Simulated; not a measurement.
# SiTe2, PBE: a self-consistent calculation at fixed positions

Program: an electronic-structure code (development build), plane waves with its own PAW datasets. The cell matches entry 9009119 of the Crystallography Open Database, at 1.047 times its volume per atom.

## Input

Lengths are in Å, energies in eV and positions fractional. Keys for the starting density, mixing and convergence are left out.

```yaml
crystal:
  lattice:
    - [4.345847, 0.0, 0.0]
    - [-2.172924, 3.763616, 0.0]
    - [0.0, 0.0, 6.813233]
  atoms:
    - { symbol: Si, position: [0.0, 0.0, 0.0] }
    - { symbol: Te, position: [0.33333, 0.66667, 0.265] }
    - { symbol: Te, position: [0.66667, 0.33333, 0.735] }
kpoints:
  mp_grid: { grid: [5, 5, 3], shift: [0.0, 0.0, 0.5] }
magnetization:
  spin_polarized: false
scf:
  occupations: { method: fermi_dirac }
  lower_state_search: "off"
hamiltonian:
  pseudopotentials: { kind: paw }
  xc: pbe
basis:
  ecutwfc: 420
```

## Result

- Free energy: -14594.3075 eV per cell, -4864.7692 eV per atom (its zero depends on the PAW datasets)
- Energy extrapolated to zero smearing: -14594.2504 eV per cell
- Valence electrons: 36
- k-points at the start of the run: 12
- Spin: not polarised

Electrons near each atom are the smooth valence density's integral over a sphere (radii in Å: Si 1.40, Te 1.40). The spheres may overlap, only waves up to 11 Å⁻¹ are summed, and the values aren't ionic charges.

| Atom | Electrons |
|---|---|
| Si 1 | 2.66 |
| Te 2 | 13.88 |
| Te 3 | 13.88 |

Long-wave Fourier components of the smooth valence density, as its integral over the cell times exp(-iG·r), in electrons:

| h k l | d, Å | Re | Im |
|---|---|---|---|
| 0 0 1 | 6.813 | 0.38 | 0.00 |
| 1 0 0 | 3.764 | -9.45 | 0.00 |
| 0 1 0 | 3.764 | -9.45 | 0.00 |
| 1 -1 0 | 3.764 | -9.45 | 0.00 |
| 0 0 2 | 3.407 | -19.0 | 0.00 |
| 0 1 1 | 3.294 | 19.5 | 0.00 |
| 0 1 -1 | 3.294 | -15.2 | 0.00 |
| 1 0 1 | 3.294 | -15.2 | 0.00 |
| 1 0 -1 | 3.294 | 19.5 | 0.00 |
| 1 -1 1 | 3.294 | 19.5 | 0.00 |
| 1 -1 -1 | 3.294 | -15.2 | 0.00 |
| 0 1 2 | 2.526 | 5.65 | 0.00 |
| 0 1 -2 | 2.526 | 10.8 | 0.00 |
| 1 0 2 | 2.526 | 10.8 | 0.00 |

This state isn't known to be the ground state.
